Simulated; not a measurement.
# Al6Zr2, r2SCAN: a self-consistent calculation at fixed positions

Program: an electronic-structure code (development build), plane waves with its own PAW datasets. The cell is strained, with displaced atoms. It was generated, and needn't be a real material.

## Input

Lengths are in Å, energies in eV and positions fractional. Keys for the starting density, mixing and convergence are left out.

```yaml
crystal:
  lattice:
    - [0.117757, 4.155675, -0.141489]
    - [4.152504, 0.117757, -0.075526]
    - [2.298324, 2.44244, -8.673564]
  atoms:
    - { symbol: Al, position: [0.539912, 0.057137, 0.931856] }
    - { symbol: Al, position: [0.978028, 0.463352, 0.007632] }
    - { symbol: Al, position: [0.69925, 0.248605, 0.492694] }
    - { symbol: Al, position: [0.225612, 0.720931, 0.500024] }
    - { symbol: Al, position: [0.391562, 0.447456, 0.248262] }
    - { symbol: Al, position: [0.557728, 0.512293, 0.758185] }
    - { symbol: Zr, position: [0.158493, 0.10239, 0.73065] }
    - { symbol: Zr, position: [0.861108, 0.912568, 0.236235] }
kpoints:
  mp_grid: { grid: [5, 5, 2], shift: [0.0, 0.5, 0.5] }
magnetization:
  spin_polarized: false
scf:
  occupations: { method: fermi_dirac }
  lower_state_search: "off"
hamiltonian:
  pseudopotentials: { kind: paw }
  xc: r2scan
basis:
  ecutwfc: 500
```

## Result

- Free energy: -11632.6322 eV per cell, -1454.0790 eV per atom (its zero depends on the PAW datasets)
- Energy extrapolated to zero smearing: -11632.5805 eV per cell
- Valence electrons: 42
- k-points at the start of the run: 25
- Spin: not polarised

Electrons near each atom are the smooth valence density's integral over a sphere (radii in Å: Al 1.40, Zr 1.40). The spheres may overlap, only waves up to 11 Å⁻¹ are summed, and the values aren't ionic charges.

| Atom | Electrons |
|---|---|
| Al 1 | 2.36 |
| Al 2 | 2.12 |
| Al 3 | 2.16 |
| Al 4 | 2.10 |
| Al 5 | 2.10 |
| Al 6 | 2.45 |
| Zr 7 | 10.29 |
| Zr 8 | 10.08 |

Long-wave Fourier components of the smooth valence density, as the integral over the cell of the density times exp(-iG·r), in electrons:

| h k l | d, Å | Re | Im |
|---|---|---|---|
| 0 0 1 | 8.546 | -0.47 | 0.77 |
| 0 0 2 | 4.273 | -13.9 | -2.26 |
| 1 0 1 | 4.091 | 11.7 | 0.31 |
| 0 1 1 | 4.061 | 8.35 | 0.29 |
| 0 1 0 | 3.998 | 10.4 | -1.76 |
| 1 0 0 | 3.965 | 6.94 | -0.52 |
| 1 0 2 | 3.465 | -7.18 | -1.58 |
| 0 1 2 | 3.408 | -9.98 | -1.37 |
| 0 1 -1 | 3.299 | -7.32 | 0.40 |
| 1 0 -1 | 3.247 | -9.51 | 2.50 |
| 1 1 1 | 3.014 | 10.5 | -0.33 |
| 1 1 2 | 2.911 | -1.52 | -0.08 |
| 1 -1 0 | 2.853 | 9.60 | -0.29 |
| 0 0 3 | 2.849 | 0.08 | 0.44 |

This state isn't known to be the ground state.
